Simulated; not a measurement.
# Na2O2Hg, PBE: a self-consistent calculation at fixed positions

Program: an electronic-structure code (development build), plane waves with its own PAW datasets. The cell is strained, with displaced atoms. It was generated, and needn't be a real material.

## Input

Lengths are in Å, energies in eV and positions fractional. Keys for the starting density, mixing and convergence are left out.

```yaml
crystal:
  lattice:
    - [0.006548, 3.389027, 0.024632]
    - [3.310737, 0.006548, 0.008395]
    - [1.642285, 1.649794, -6.434145]
  atoms:
    - { symbol: Na, position: [0.326783, 0.3023, 0.370128] }
    - { symbol: Na, position: [0.64448, 0.701193, 0.691182] }
    - { symbol: O, position: [0.223675, 0.132995, 0.695204] }
    - { symbol: O, position: [0.838408, 0.873125, 0.266496] }
    - { symbol: Hg, position: [0.987363, 0.053285, 0.987301] }
kpoints:
  mp_grid: { grid: [6, 6, 3], shift: [0.5, 0.5, 0.0] }
magnetization:
  spin_polarized: false
scf:
  occupations: { method: fermi_dirac }
  lower_state_search: "off"
hamiltonian:
  pseudopotentials: { kind: paw }
  xc: pbe
basis:
  ecutwfc: 420
```

## Result

- Free energy: -17920.4712 eV per cell, -3584.0942 eV per atom (its zero depends on the PAW datasets)
- Energy extrapolated to zero smearing: -17920.4712 eV per cell
- Valence electrons: 50
- k-points at the start of the run: 54
- Spin: not polarised

Electrons near each atom are the smooth valence density's integral over a sphere (radii in Å: Na 1.40, O 0.95, Hg 1.40). The spheres may overlap, only waves up to 11 Å⁻¹ are summed, and the values aren't ionic charges.

| Atom | Electrons |
|---|---|
| Na 1 | 8.50 |
| Na 2 | 8.62 |
| O 3 | 5.72 |
| O 4 | 5.74 |
| Hg 5 | 19.27 |

Long-wave Fourier components of the smooth valence density, as the integral over the cell of the density times exp(-iG·r), in electrons:

| h k l | d, Å | Re | Im |
|---|---|---|---|
| 0 0 1 | 6.450 | 6.51 | 2.78 |
| 1 0 0 | 3.289 | 9.14 | -0.31 |
| 1 0 1 | 3.266 | 15.3 | 2.16 |
| 0 0 2 | 3.225 | -0.94 | 2.29 |
| 0 1 0 | 3.211 | 14.6 | -4.44 |
| 0 1 1 | 3.203 | 9.36 | -0.97 |
| 1 0 -1 | 2.681 | 15.6 | 6.13 |
| 1 0 2 | 2.643 | 16.8 | -1.27 |
| 0 1 -1 | 2.630 | 15.1 | -1.27 |
| 0 1 2 | 2.617 | 14.8 | -8.41 |
| 1 1 1 | 2.373 | 28.5 | -3.72 |
| 1 -1 0 | 2.364 | 27.0 | 3.89 |
| 1 1 0 | 2.237 | -1.43 | -2.23 |
| 1 -1 -1 | 2.224 | 1.32 | 3.10 |

This state isn't known to be the ground state.
